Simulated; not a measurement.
# Mg3Sb2, r2SCAN: a self-consistent calculation at fixed positions

Program: an electronic-structure code (development build), plane waves with its own PAW datasets. The cell is a slab in vacuum. It was generated, and needn't be a real material.

## Input

Lengths are in Å, energies in eV and positions fractional. Keys for the starting density, mixing and convergence are left out.

```yaml
crystal:
  lattice:
    - [7.024819, 0.0, 0.0]
    - [0.255329, 4.827724, 0.0]
    - [0.0, 0.0, 20.401656]
  atoms:
    - { symbol: Mg, position: [0.601902, 0.19469, 0.43519663] }
    - { symbol: Mg, position: [0.330488, 0.224694, 0.58336715] }
    - { symbol: Sb, position: [0.191273, 0.237144, 0.41663285] }
    - { symbol: Sb, position: [0.731458, 0.147434, 0.58157997] }
    - { symbol: Mg, position: [0.010103, 0.807274, 0.49590312] }
kpoints:
  mp_grid: { grid: [3, 4, 1], shift: [0.0, 0.5, 0.0] }
magnetization:
  spin_polarized: false
scf:
  occupations: { method: fermi_dirac }
  lower_state_search: "off"
hamiltonian:
  pseudopotentials: { kind: paw }
  xc: r2scan
efield:
  axis: 3
  dipole_correction: true
  amplitude: -0.017
basis:
  ecutwfc: 500
```

## Result

- Free energy: -18774.7109 eV per cell, -3754.9422 eV per atom (its zero depends on the PAW datasets)
- Energy extrapolated to zero smearing: -18774.6706 eV per cell
- Valence electrons: 60
- k-points at the start of the run: 6
- Spin: not polarised

Electrons near each atom are the smooth valence density's integral over a sphere (radii in Å: Mg 1.40, Sb 1.40). The spheres may overlap, only waves up to 11 Å⁻¹ are summed, and the values aren't ionic charges.

| Atom | Electrons |
|---|---|
| Mg 1 | 8.63 |
| Mg 2 | 8.62 |
| Sb 3 | 12.98 |
| Sb 4 | 12.99 |
| Mg 5 | 8.63 |

Long-wave Fourier components of the smooth valence density, as its integral over the cell times exp(-iG·r), in electrons:

| h k l | d, Å | Re | Im |
|---|---|---|---|
| 0 0 1 | 20.402 | -53.2 | 0.63 |
| 0 0 2 | 10.201 | 35.3 | -0.69 |
| 1 0 0 | 7.015 | 0.75 | -2.26 |
| 0 0 3 | 6.801 | -12.7 | -0.12 |
| 1 0 1 | 6.634 | -8.36 | -1.09 |
| 1 0 -1 | 6.634 | 5.53 | 4.46 |
| 1 0 2 | 5.780 | 14.5 | 4.17 |
| 1 0 -2 | 5.780 | -7.99 | -4.60 |
| 0 0 4 | 5.100 | -7.78 | 1.68 |
| 1 0 3 | 4.883 | -17.4 | -5.75 |
| 1 0 -3 | 4.883 | 5.67 | 2.71 |
| 0 1 0 | 4.828 | 15.3 | -29.7 |
| 0 1 1 | 4.698 | -13.8 | 27.4 |
| 0 1 -1 | 4.698 | -13.6 | 22.4 |

This state isn't known to be the ground state.
